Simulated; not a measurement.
# CeRbAu2, HSE06: a self-consistent calculation at fixed positions

Program: an electronic-structure code (development build), plane waves with its own PAW datasets. The cell is a known structure type with other elements put in, at an estimated volume. It was generated, and needn't be a real material.

## Input

Lengths are in Å, energies in eV and positions fractional. Keys for the starting density, mixing and convergence are left out.

```yaml
crystal:
  lattice:
    - [4.353668, 0.0, 0.0]
    - [-2.176834, 3.77039, 0.0]
    - [-2.176834, 1.256797, 7.904071]
  atoms:
    - { symbol: Ce, position: [0.0, 0.0, 0.0] }
    - { symbol: Rb, position: [0.5, 0.5, 0.5] }
    - { symbol: Au, position: [0.26396, 0.73604, 0.79188] }
    - { symbol: Au, position: [0.73604, 0.26396, 0.20812] }
kpoints:
  mp_grid: { grid: [3, 3, 1], shift: [0, 0, 0] }
magnetization:
  spin_polarized: false
scf:
  occupations: { method: fermi_dirac, width: 0.0109 }
hamiltonian:
  pseudopotentials: { kind: paw }
  xc: hse06
basis:
  ecutwfc: 420
```

## Result

The hybrid ran on the mesh above. Its free energy and density were then corrected to a 5×5×3 mesh, by adding the change that a PBE run showed between the two meshes.

- Free energy: -36153.3798 eV per cell, -9038.3449 eV per atom (its zero depends on the PAW datasets)
- Valence electrons: 59
- Spin: not polarised

Electrons near each atom are the smooth valence density's integral over a sphere (radii in Å: Ce 1.40, Rb 1.40, Au 1.40). The spheres may overlap, only waves up to 11 Å⁻¹ are summed, and the values aren't ionic charges.

| Atom | Electrons |
|---|---|
| Ce 1 | 9.22 |
| Rb 2 | 7.48 |
| Au 3 | 17.89 |
| Au 4 | 17.89 |

Long-wave Fourier components of the smooth valence density, as its integral over the cell times exp(-iG·r), in electrons:

| h k l | d, Å | Re | Im |
|---|---|---|---|
| 0 0 1 | 7.904 | 11.6 | 0.00 |
| 0 0 2 | 3.952 | -12.7 | 0.00 |
| 0 1 0 | 3.724 | -1.67 | 0.00 |
| 1 0 0 | 3.724 | -1.67 | 0.00 |
| 1 -1 -1 | 3.724 | -1.70 | 0.00 |
| 0 1 1 | 3.593 | -15.7 | 0.00 |
| 1 0 -1 | 3.593 | -15.6 | 0.00 |
| 1 -1 0 | 3.593 | -15.7 | 0.00 |
| 0 1 -1 | 3.181 | 32.6 | 0.00 |
| 1 -1 -2 | 3.181 | 32.5 | 0.00 |
| 1 0 1 | 3.181 | 32.5 | 0.00 |
| 0 1 2 | 2.951 | -9.53 | 0.00 |
| 1 0 -2 | 2.951 | -9.51 | 0.00 |
| 1 -1 1 | 2.951 | -9.57 | 0.00 |

A later search on this cell and these settings reached a lower state, so the state above isn't the ground state.
